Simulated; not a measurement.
# CuBe2, PBE: a self-consistent calculation at fixed positions

Program: an electronic-structure code (development build), plane waves with its own PAW datasets. The cell is a known structure type with other elements put in, then strained and with its atoms displaced. It was generated, and needn't be a real material.

## Input

Lengths are in Å, energies in eV and positions fractional. Keys for the starting density, mixing and convergence are left out.

```yaml
crystal:
  lattice:
    - [2.758415, -0.001061, 0.000376]
    - [-1.380127, 2.386581, -0.002828]
    - [0.00062, -0.00503, 4.553104]
  atoms:
    - { symbol: Cu, position: [0.018165, 0.007212, 0.990524] }
    - { symbol: Be, position: [0.341928, 0.693581, 0.263713] }
    - { symbol: Be, position: [0.644215, 0.323669, 0.754067] }
kpoints:
  mp_grid: { grid: [7, 7, 4], shift: [0.5, 0.0, 0.5] }
magnetization:
  spin_polarized: false
scf:
  occupations: { method: fermi_dirac }
  lower_state_search: "off"
hamiltonian:
  pseudopotentials: { kind: paw }
  xc: pbe
basis:
  ecutwfc: 420
```

## Result

- Free energy: -6807.3022 eV per cell, -2269.1007 eV per atom (its zero depends on the PAW datasets)
- Energy extrapolated to zero smearing: -6807.2866 eV per cell
- Valence electrons: 23
- k-points at the start of the run: 98
- Spin: not polarised

Electrons near each atom are the smooth valence density's integral over a sphere (radii in Å: Cu 1.40, Be 1.31). The spheres may overlap, only waves up to 11 Å⁻¹ are summed, and the values aren't ionic charges.

| Atom | Electrons |
|---|---|
| Cu 1 | 19.65 |
| Be 2 | 2.37 |
| Be 3 | 2.88 |

Long-wave Fourier components of the smooth valence density, as the integral over the cell of the density times exp(-iG·r), in electrons:

| h k l | d, Å | Re | Im |
|---|---|---|---|
| 0 0 1 | 4.553 | 16.7 | 1.02 |
| 1 -1 0 | 2.389 | 12.6 | -0.94 |
| 1 0 0 | 2.387 | 12.5 | -1.48 |
| 0 1 0 | 2.386 | 12.7 | -0.59 |
| 0 0 2 | 2.276 | 11.9 | 1.53 |
| 1 -1 1 | 2.117 | 11.8 | -0.12 |
| 0 1 -1 | 2.115 | 11.5 | -1.24 |
| 1 0 -1 | 2.115 | 11.6 | -2.03 |
| 1 -1 -1 | 2.114 | 11.5 | -1.56 |
| 1 0 1 | 2.114 | 11.5 | -0.65 |
| 0 1 1 | 2.111 | 11.8 | 0.15 |
| 1 -1 2 | 1.649 | 9.50 | 0.50 |
| 0 1 -2 | 1.649 | 9.20 | -1.55 |
| 1 0 -2 | 1.648 | 9.23 | -2.17 |

This state isn't known to be the ground state.
